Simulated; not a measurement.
# Bi4Ge2Zn2, a composed functional: a self-consistent calculation at fixed positions

Program: an electronic-structure code (development build), plane waves with its own PAW datasets. The cell is a known structure type with other elements put in, at an estimated volume. It was generated, and needn't be a real material.

## Input

Lengths are in Å, energies in eV and positions fractional. Keys for the starting density, mixing and convergence are left out.

```yaml
crystal:
  lattice:
    - [0.0, 6.192404, 0.0]
    - [6.192404, 0.0, 0.0]
    - [3.096202, 3.096202, -6.088651]
  atoms:
    - { symbol: Bi, position: [0.375, 0.389, 0.75] }
    - { symbol: Bi, position: [0.611, 0.125, 0.25] }
    - { symbol: Bi, position: [0.875, 0.861, 0.75] }
    - { symbol: Bi, position: [0.139, 0.625, 0.25] }
    - { symbol: Ge, position: [0.5, 0.5, 0.0] }
    - { symbol: Ge, position: [0.25, 0.75, 0.5] }
    - { symbol: Zn, position: [0.0, 0.0, 0.0] }
    - { symbol: Zn, position: [0.75, 0.25, 0.5] }
kpoints:
  mp_grid: { grid: [3, 3, 3], shift: [0.0, 0.0, 0.5] }
magnetization:
  spin_polarized: false
scf:
  occupations: { method: fermi_dirac }
  lower_state_search: "off"
hamiltonian:
  pseudopotentials: { kind: paw }
  xc: { exchange: { slater: 0.82, pbe: 0.18 }, correlation: lyp }
basis:
  ecutwfc: 420
```

## Result

- Free energy: -63045.9061 eV per cell, -7880.7383 eV per atom (its zero depends on the PAW datasets)
- Energy extrapolated to zero smearing: -63045.9010 eV per cell
- Valence electrons: 112
- k-points at the start of the run: 6
- Spin: not polarised

Electrons near each atom are the smooth valence density's integral over a sphere (radii in Å: Bi 1.40, Ge 1.40, Zn 1.40). The spheres may overlap, only waves up to 11 Å⁻¹ are summed, and the values aren't ionic charges.

| Atom | Electrons |
|---|---|
| Bi 1 | 12.99 |
| Bi 2 | 12.99 |
| Bi 3 | 12.99 |
| Bi 4 | 12.99 |
| Ge 5 | 13.11 |
| Ge 6 | 13.11 |
| Zn 7 | 11.28 |
| Zn 8 | 11.28 |

Long-wave Fourier components of the smooth valence density, as its integral over the cell times exp(-iG·r), in electrons:

| h k l | d, Å | Re | Im |
|---|---|---|---|
| 0 1 0 | 5.520 | -3.14 | 3.14 |
| 0 1 1 | 5.520 | -3.14 | -3.14 |
| 1 0 0 | 5.520 | -3.14 | -3.14 |
| 1 0 1 | 5.520 | -3.14 | 3.14 |
| 1 1 0 | 3.555 | 39.5 | 37.0 |
| 1 1 2 | 3.555 | 39.5 | -37.0 |
| 1 -1 1 | 3.555 | 39.5 | 37.0 |
| 1 -1 -1 | 3.555 | 39.5 | -37.0 |
| 0 1 2 | 3.395 | -0.19 | 0.19 |
| 0 1 -1 | 3.395 | -0.19 | -0.19 |
| 1 0 2 | 3.395 | -0.19 | -0.19 |
| 1 0 -1 | 3.395 | -0.19 | 0.19 |
| 0 2 1 | 3.096 | 4.40 | 0.00 |
| 2 0 1 | 3.096 | 4.40 | 0.00 |

This state isn't known to be the ground state.
